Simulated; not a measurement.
# MnSb2O6Ca2Al4, a composed functional: a self-consistent calculation at fixed positions

Program: an electronic-structure code (development build), plane waves with its own PAW datasets. The cell is a stack of two films. It was generated, and needn't be a real material.

## Input

Lengths are in Å, energies in eV and positions fractional. Keys for the starting density, mixing and convergence are left out.

```yaml
crystal:
  lattice:
    - [5.466871, 0.114423, -0.129303]
    - [-2.832529, -4.717933, 0.078161]
    - [-0.23635, -0.028514, 9.794928]
  atoms:
    - { symbol: Mn, position: [0.814306, 0.980387, 0.183271] }
    - { symbol: Sb, position: [0.50651, 0.336368, 0.36615] }
    - { symbol: Sb, position: [0.161013, 0.739283, 0.369806] }
    - { symbol: O, position: [0.837415, 0.33635, 0.289799] }
    - { symbol: O, position: [0.130733, 0.965881, 0.258976] }
    - { symbol: O, position: [0.475817, 0.65872, 0.274713] }
    - { symbol: O, position: [0.502744, 0.0387, 0.056284] }
    - { symbol: O, position: [0.842649, 0.659216, 0.048026] }
    - { symbol: O, position: [0.203539, 0.369477, 0.056852] }
    - { symbol: Ca, position: [0.375012, 0.85795, 0.874567] }
    - { symbol: Ca, position: [0.00994, 0.17175, 0.756171] }
    - { symbol: Al, position: [0.56856, 0.218605, 0.56272] }
    - { symbol: Al, position: [0.983544, 0.691763, 0.554435] }
    - { symbol: Al, position: [0.473579, 0.656376, 0.572521] }
    - { symbol: Al, position: [0.6791, 0.503428, 0.828713] }
kpoints:
  mp_grid: { grid: [4, 4, 2], shift: [0.5, 0.0, 0.5] }
magnetization:
  spin_polarized: false
scf:
  occupations: { method: fermi_dirac }
  lower_state_search: "off"
hamiltonian:
  pseudopotentials: { kind: paw }
  xc: { exchange: rpbe, correlation: lyp }
basis:
  ecutwfc: 420
```

## Result

- Free energy: -26091.4670 eV per cell, -1739.4311 eV per atom (its zero depends on the PAW datasets)
- Energy extrapolated to zero smearing: -26091.2289 eV per cell
- Valence electrons: 113
- k-points at the start of the run: 16
- Spin: not polarised

Electrons near each atom are the smooth valence density's integral over a sphere (radii in Å: Mn 1.40, Sb 1.40, O 0.95, Ca 1.40, Al 1.40). The spheres may overlap, only waves up to 11 Å⁻¹ are summed, and the values aren't ionic charges.

| Atom | Electrons |
|---|---|
| Mn 1 | 14.42 |
| Sb 2 | 13.68 |
| Sb 3 | 14.32 |
| O 4 | 5.70 |
| O 5 | 5.96 |
| O 6 | 5.64 |
| O 7 | 5.49 |
| O 8 | 5.35 |
| O 9 | 5.30 |
| Ca 10 | 8.78 |
| Ca 11 | 8.48 |
| Al 12 | 2.80 |
| Al 13 | 2.94 |
| Al 14 | 2.17 |
| Al 15 | 1.88 |

Long-wave Fourier components of the smooth valence density, as its integral over the cell times exp(-iG·r), in electrons:

| h k l | d, Å | Re | Im |
|---|---|---|---|
| 0 0 1 | 9.787 | 1.94 | -35.9 |
| 0 0 2 | 4.893 | -17.6 | 14.2 |
| 1 -1 0 | 4.798 | -2.86 | -1.72 |
| 0 1 0 | 4.658 | 9.39 | 3.95 |
| 1 0 0 | 4.626 | -0.15 | -2.39 |
| 1 -1 -1 | 4.385 | 8.90 | 16.9 |
| 1 0 -1 | 4.245 | -3.91 | 4.62 |
| 1 -1 1 | 4.235 | -4.55 | 11.0 |
| 0 1 1 | 4.213 | 17.0 | 1.26 |
| 0 1 -1 | 4.199 | 7.47 | 2.48 |
| 1 0 1 | 4.122 | 7.64 | 7.01 |
| 1 -1 -2 | 3.504 | -26.0 | 2.28 |
| 1 0 -2 | 3.427 | -27.2 | 4.72 |
| 0 1 2 | 3.381 | -15.1 | -6.85 |

This state isn't known to be the ground state.
